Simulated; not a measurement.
# Li4H2Si2O8, a composed functional: a self-consistent calculation at fixed positions

Program: an electronic-structure code (development build), plane waves with its own PAW datasets. The cell is a known structure type with other elements put in, then strained and with its atoms displaced. It was generated, and needn't be a real material.

## Input

Lengths are in Å, energies in eV and positions fractional. Keys for the starting density, mixing and convergence are left out.

```yaml
crystal:
  lattice:
    - [6.264758, 0.009503, -0.141454]
    - [0.008101, 5.227164, -0.053589]
    - [-0.112037, -0.049791, 4.941684]
  atoms:
    - { symbol: Li, position: [0.24453, 0.319945, 0.99876] }
    - { symbol: Li, position: [0.27949, 0.651395, 0.471544] }
    - { symbol: Li, position: [0.7887, 0.326396, 0.027532] }
    - { symbol: Li, position: [0.722654, 0.656881, 0.512662] }
    - { symbol: H, position: [0.527337, 0.854156, 0.011899] }
    - { symbol: H, position: [0.974677, 0.209576, 0.519065] }
    - { symbol: Si, position: [0.985321, 0.807155, 0.016031] }
    - { symbol: Si, position: [0.496426, 0.144931, 0.511] }
    - { symbol: O, position: [0.205517, 0.725253, 0.904851] }
    - { symbol: O, position: [0.285127, 0.372109, 0.408757] }
    - { symbol: O, position: [0.790712, 0.671516, 0.851695] }
    - { symbol: O, position: [0.713981, 0.301725, 0.397088] }
    - { symbol: O, position: [0.997153, 0.112566, 0.96276] }
    - { symbol: O, position: [0.503135, 0.903951, 0.437462] }
    - { symbol: O, position: [0.486366, 0.176883, 0.829573] }
    - { symbol: O, position: [0.010632, 0.824219, 0.353166] }
kpoints:
  mp_grid: { grid: [3, 4, 4], shift: [0.0, 0.0, 0.0] }
magnetization:
  spin_polarized: false
scf:
  occupations: { method: tetrahedron }
  lower_state_search: "off"
hamiltonian:
  pseudopotentials: { kind: paw }
  xc: { exchange: rpbe, correlation: lyp }
basis:
  ecutwfc: 420
```

## Result

- Free energy: -6692.7191 eV per cell, -418.2949 eV per atom (its zero depends on the PAW datasets)
- Valence electrons: 70
- k-points at the start of the run: 26
- Spin: not polarised

Electrons near each atom are the smooth valence density's integral over a sphere (radii in Å: Li 1.40, H 0.66, Si 1.40, O 0.95). The spheres may overlap, only waves up to 11 Å⁻¹ are summed, and the values aren't ionic charges.

| Atom | Electrons |
|---|---|
| Li 1 | 3.50 |
| Li 2 | 5.06 |
| Li 3 | 3.88 |
| Li 4 | 4.13 |
| H 5 | 0.33 |
| H 6 | 0.35 |
| Si 7 | 7.61 |
| Si 8 | 8.33 |
| O 9 | 5.73 |
| O 10 | 5.69 |
| O 11 | 5.80 |
| O 12 | 5.69 |
| O 13 | 5.75 |
| O 14 | 6.11 |
| O 15 | 5.76 |
| O 16 | 5.66 |

Long-wave Fourier components of the smooth valence density, as its integral over the cell times exp(-iG·r), in electrons:

| h k l | d, Å | Re | Im |
|---|---|---|---|
| 1 0 0 | 6.260 | 0.22 | -0.25 |
| 0 1 0 | 5.226 | 2.79 | 0.56 |
| 0 0 1 | 4.937 | -1.67 | 0.21 |
| 1 1 0 | 4.017 | 0.72 | 8.33 |
| 1 -1 0 | 4.007 | -1.82 | -7.88 |
| 1 0 -1 | 3.965 | 12.6 | 1.66 |
| 1 0 1 | 3.794 | 10.3 | -3.24 |
| 0 1 -1 | 3.626 | 3.65 | -1.00 |
| 0 1 1 | 3.553 | 0.39 | -0.66 |
| 1 1 -1 | 3.186 | 2.57 | 2.53 |
| 1 -1 -1 | 3.132 | -0.30 | -2.26 |
| 2 0 0 | 3.130 | -2.20 | 0.99 |
| 1 -1 1 | 3.091 | 6.98 | -1.51 |
| 1 1 1 | 3.050 | 4.53 | -7.54 |

This state isn't known to be the ground state.
